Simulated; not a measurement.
# TlKF6Cs2, PBE with spin-orbit coupling: a self-consistent calculation at fixed positions

Program: an electronic-structure code (development build), plane waves with its own PAW datasets. The cell is a known structure type with other elements put in, then strained and with its atoms displaced. It was generated, and needn't be a real material.

## Input

Lengths are in Å, energies in eV and positions fractional. Keys for the starting density, mixing and convergence are left out.

```yaml
crystal:
  lattice:
    - [0.017208, 4.704461, 4.761845]
    - [4.747042, -0.018288, 4.797342]
    - [4.689304, 4.68222, 0.03945]
  atoms:
    - { symbol: Tl, position: [0.976387, 0.959239, 0.055275] }
    - { symbol: K, position: [0.4716, 0.459439, 0.526136] }
    - { symbol: F, position: [0.734372, 0.259063, 0.25796] }
    - { symbol: F, position: [0.230242, 0.801015, 0.193938] }
    - { symbol: F, position: [0.225848, 0.763626, 0.790113] }
    - { symbol: F, position: [0.750194, 0.247176, 0.760626] }
    - { symbol: F, position: [0.193868, 0.270041, 0.787565] }
    - { symbol: F, position: [0.79315, 0.7698, 0.234914] }
    - { symbol: Cs, position: [0.213725, 0.271402, 0.28252] }
    - { symbol: Cs, position: [0.751396, 0.74546, 0.779008] }
kpoints:
  mp_grid: { grid: [4, 4, 4], shift: [0.5, 0.0, 0.0] }
magnetization:
  noncollinear: true
  spin_orbit: true
scf:
  occupations: { method: fermi_dirac }
hamiltonian:
  pseudopotentials: { kind: paw_fr }
  xc: pbe
basis:
  ecutwfc: 420
```

## Result

- Free energy: -29222.8398 eV per cell, -2922.2840 eV per atom (its zero depends on the PAW datasets)
- Energy extrapolated to zero smearing: -29222.8398 eV per cell
- Valence electrons: 82
- k-points at the start of the run: 32
- Spin: spinor wavefunctions, with every site's spin moment under 0.01 μB

Electrons near each atom are the smooth valence density's integral over a sphere (radii in Å: Tl 1.40, K 1.40, F 0.96, Cs 1.40). The spheres may overlap, only waves up to 11 Å⁻¹ are summed, and the values aren't ionic charges.

| Atom | Electrons |
|---|---|
| Tl 1 | 11.90 |
| K 2 | 8.02 |
| F 3 | 6.67 |
| F 4 | 6.76 |
| F 5 | 6.67 |
| F 6 | 6.64 |
| F 7 | 6.66 |
| F 8 | 6.84 |
| Cs 9 | 6.69 |
| Cs 10 | 6.69 |

Long-wave Fourier components of the smooth valence density, as its integral over the cell times exp(-iG·r), in electrons:

| h k l | d, Å | Re | Im |
|---|---|---|---|
| 0 1 0 | 5.497 | 4.20 | 0.20 |
| 1 1 1 | 5.469 | 7.30 | -1.69 |
| 1 0 0 | 5.443 | 9.64 | 0.61 |
| 0 0 1 | 5.409 | 8.55 | -1.97 |
| 1 1 0 | 4.759 | 17.6 | 6.53 |
| 0 1 1 | 4.709 | 18.5 | 2.65 |
| 1 0 1 | 4.702 | 18.8 | -4.07 |
| 1 2 1 | 3.374 | 8.38 | 7.72 |
| 2 1 1 | 3.347 | 9.53 | 3.96 |
| 0 1 -1 | 3.344 | 8.33 | 12.2 |
| 1 -1 0 | 3.342 | 8.52 | -2.84 |
| 1 0 -1 | 3.321 | 8.79 | 2.31 |
| 1 1 2 | 3.313 | 8.89 | -5.83 |
| 1 2 0 | 2.878 | 1.30 | 0.94 |

This state isn't known to be the ground state.
